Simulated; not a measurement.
# C2H2, r2SCAN: a self-consistent calculation at fixed positions

Program: an electronic-structure code (development build), plane waves with its own PAW datasets. The system is an isolated atom, molecule or cluster in a periodic box.

## Input

Lengths are in Å, energies in eV and positions fractional. Keys for the starting density, mixing and convergence are left out.

```yaml
crystal:
  lattice:
    - [9.221373, 0.0, 0.0]
    - [0.0, 10.808191, 0.0]
    - [0.0, 0.0, 8.693638]
  atoms:
    - { symbol: C, position: [0.524241758, 0.554284341, 0.480042148] }
    - { symbol: C, position: [0.475078718, 0.450869159, 0.514465826] }
    - { symbol: H, position: [0.572992289, 0.635683968, 0.452928637] }
    - { symbol: H, position: [0.427007711, 0.364316032, 0.547071363] }
kpoints:
  mp_grid: { grid: [1, 1, 1], shift: [0.0, 0.0, 0.0] }
magnetization:
  spin_polarized: false
scf:
  occupations: { method: fermi_dirac, width: 0.0831 }
  lower_state_search: "off"
hamiltonian:
  pseudopotentials: { kind: paw }
  xc: r2scan
basis:
  ecutwfc: 500
```

## Result

- Free energy: -532.6516 eV per cell, -133.1629 eV per atom (its zero depends on the PAW datasets)
- Energy extrapolated to zero smearing: -532.6516 eV per cell
- Valence electrons: 10
- k-points at the start of the run: 1
- Spin: not polarised

Electrons near each atom are the smooth valence density's integral over a sphere (radii in Å: C 1.06, H 0.66). The spheres may overlap, only waves up to 11 Å⁻¹ are summed, and the values aren't ionic charges.

| Atom | Electrons |
|---|---|
| C 1 | 4.45 |
| C 2 | 4.39 |
| H 3 | 0.93 |
| H 4 | 0.85 |

Long-wave Fourier components of the smooth valence density, as its integral over the cell times exp(-iG·r), in electrons:

| h k l | d, Å | Re | Im |
|---|---|---|---|
| 0 1 0 | 10.808 | -8.64 | 0.12 |
| 1 0 0 | 9.221 | -9.14 | -0.02 |
| 0 0 1 | 8.694 | -9.19 | -0.14 |
| 1 1 0 | 7.015 | 7.10 | -0.10 |
| 1 -1 0 | 7.015 | 8.74 | 0.14 |
| 0 1 1 | 6.774 | 8.51 | 0.00 |
| 0 1 -1 | 6.774 | 7.40 | -0.23 |
| 1 0 1 | 6.326 | 8.71 | 0.14 |
| 1 0 -1 | 6.326 | 8.12 | -0.11 |
| 1 1 1 | 5.459 | -7.26 | -0.01 |
| 1 1 -1 | 5.459 | -5.82 | 0.19 |
| 1 -1 1 | 5.459 | -7.78 | -0.24 |
| 1 -1 -1 | 5.459 | -8.33 | -0.01 |
| 0 2 0 | 5.404 | 5.42 | -0.18 |

This state isn't known to be the ground state.
